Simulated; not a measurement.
# Rh2F6, PBE +U: a self-consistent calculation at fixed positions

Program: an electronic-structure code (development build), plane waves with its own PAW datasets. The cell is a known structure type with other elements put in, at an estimated volume. It was generated, and needn't be a real material.

## Input

Lengths are in Å, energies in eV and positions fractional. Keys for the starting density, mixing and convergence are left out.

```yaml
crystal:
  lattice:
    - [0.0, 3.94507158, 3.94507158]
    - [3.94507158, 0.0, 3.94507158]
    - [3.94507158, 3.94507158, 0.0]
  atoms:
    - { symbol: Rh, position: [0.0, 0.0, 0.0], spin: 4.0 }
    - { symbol: Rh, position: [0.5, 0.5, 0.5], spin: 4.0 }
    - { symbol: F, position: [0.75, 0.25, 0.25] }
    - { symbol: F, position: [0.25, 0.75, 0.75] }
    - { symbol: F, position: [0.25, 0.75, 0.25] }
    - { symbol: F, position: [0.75, 0.25, 0.75] }
    - { symbol: F, position: [0.25, 0.25, 0.75] }
    - { symbol: F, position: [0.75, 0.75, 0.25] }
kpoints:
  mp_grid: { grid: [4, 4, 4], shift: [0.0, 0.0, 0.0] }
magnetization:
  spin_polarized: true
scf:
  occupations: { method: fermi_dirac, width: 0.0282 }
hamiltonian:
  pseudopotentials: { kind: paw }
  xc: pbe
  hubbard:
    projectors: all-electron-ortho-atomic
    sites: [{ species: Rh, l: d, u_eff: 3.66 }]
basis:
  ecutwfc: 420
```

## Result

- Free energy: -17646.4370 eV per cell, -2205.8046 eV per atom (its zero depends on the PAW datasets)
- Energy extrapolated to zero smearing: -17646.4370 eV per cell
- Valence electrons: 76
- k-points at the start of the run: 8
- Spin: collinear, with every site's spin moment under 0.01 μB

Electrons near each atom are the smooth valence density's integral over a sphere (radii in Å: Rh 1.40, F 0.96). The spheres may overlap, only waves up to 11 Å⁻¹ are summed, and the values aren't ionic charges.

| Atom | Electrons |
|---|---|
| Rh 1 | 16.48 |
| Rh 2 | 16.48 |
| F 3 | 6.74 |
| F 4 | 6.74 |
| F 5 | 6.74 |
| F 6 | 6.74 |
| F 7 | 6.74 |
| F 8 | 6.74 |

Long-wave Fourier components of the smooth valence density, as the integral over the cell of the density times exp(-iG·r), in electrons:

| h k l | d, Å | Re | Im |
|---|---|---|---|
| 0 1 1 | 3.945 | 37.0 | 0.00 |
| 1 0 1 | 3.945 | 37.0 | 0.00 |
| 1 1 0 | 3.945 | 37.0 | 0.00 |
| 0 1 -1 | 2.790 | 9.14 | 0.00 |
| 1 0 -1 | 2.790 | 9.14 | 0.00 |
| 1 1 2 | 2.790 | 9.14 | 0.00 |
| 1 2 1 | 2.790 | 9.14 | 0.00 |
| 1 -1 0 | 2.790 | 9.14 | 0.00 |
| 2 1 1 | 2.790 | 9.14 | 0.00 |
| 0 0 2 | 2.278 | -11.0 | 0.00 |
| 0 2 0 | 2.278 | -11.0 | 0.00 |
| 2 0 0 | 2.278 | -11.0 | 0.00 |
| 2 2 2 | 2.278 | -11.0 | 0.00 |
| 0 2 2 | 1.972 | 36.5 | 0.00 |

This state isn't known to be the ground state.
